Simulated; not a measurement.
# Ga3Pt5, a composed functional: a self-consistent calculation at fixed positions

Program: an electronic-structure code (development build), plane waves with its own PAW datasets. The cell is strained, with displaced atoms. It was generated, and needn't be a real material.

## Input

Lengths are in Å, energies in eV and positions fractional. Keys for the starting density, mixing and convergence are left out.

```yaml
crystal:
  lattice:
    - [4.110114, 4.002154, 0.102515]
    - [3.875929, -3.749367, -0.246065]
    - [0.070569, -0.184972, -3.779093]
  atoms:
    - { symbol: Ga, position: [0.298018, 0.243035, 0.448738] }
    - { symbol: Ga, position: [0.775506, 0.771377, 0.582446] }
    - { symbol: Pt, position: [0.50495, 0.040935, 0.001157] }
    - { symbol: Pt, position: [0.970576, 0.479616, 0.990245] }
    - { symbol: Pt, position: [0.522776, 0.572168, 0.953581] }
    - { symbol: Ga, position: [0.023977, 0.031776, 0.016089] }
    - { symbol: Pt, position: [0.193795, 0.784201, 0.48476] }
    - { symbol: Pt, position: [0.814468, 0.22145, 0.531259] }
kpoints:
  mp_grid: { grid: [2, 2, 3], shift: [0, 0, 0] }
magnetization:
  spin_polarized: false
scf:
  occupations: { method: fermi_dirac, width: 0.0604 }
hamiltonian:
  pseudopotentials: { kind: paw }
  xc: { preset: r2scan0, exx: 0.193 }
basis:
  ecutwfc: 500
```

## Result

The hybrid ran on the mesh above. Its free energy and density were then corrected to a 3×4×5 mesh, by adding the change that an r2SCAN run showed between the two meshes.

- Free energy: -74040.6940 eV per cell, -9255.0868 eV per atom (its zero depends on the PAW datasets)
- Valence electrons: 129
- k-points at the start of the run: 8
- Spin: not polarised

Electrons near each atom are the smooth valence density's integral over a sphere (radii in Å: Ga 1.40, Pt 1.40). The spheres may overlap, only waves up to 11 Å⁻¹ are summed, and the values aren't ionic charges.

| Atom | Electrons |
|---|---|
| Ga 1 | 12.31 |
| Ga 2 | 12.79 |
| Pt 3 | 17.26 |
| Pt 4 | 17.46 |
| Pt 5 | 17.23 |
| Ga 6 | 12.89 |
| Pt 7 | 17.27 |
| Pt 8 | 17.45 |

Long-wave Fourier components of the smooth valence density, as its integral over the cell times exp(-iG·r), in electrons:

| h k l | d, Å | Re | Im |
|---|---|---|---|
| 1 0 0 | 5.730 | 5.65 | 3.91 |
| 0 1 0 | 5.372 | 5.01 | -1.56 |
| 1 1 0 | 3.985 | 1.71 | -6.96 |
| 1 -1 0 | 3.857 | -5.47 | -2.74 |
| 0 0 1 | 3.765 | 4.41 | 6.56 |
| 0 1 1 | 3.229 | -13.0 | -4.83 |
| 1 0 -1 | 3.208 | 2.30 | 4.83 |
| 1 0 1 | 3.088 | -19.8 | 2.07 |
| 0 1 -1 | 2.955 | -0.75 | 3.13 |
| 2 0 0 | 2.865 | 7.94 | 6.10 |
| 1 -1 -1 | 2.833 | 2.75 | 1.20 |
| 1 1 1 | 2.794 | -6.13 | -11.7 |
| 0 2 0 | 2.686 | -2.89 | -11.3 |
| 1 1 -1 | 2.682 | -8.49 | -12.3 |

This state isn't known to be the ground state.
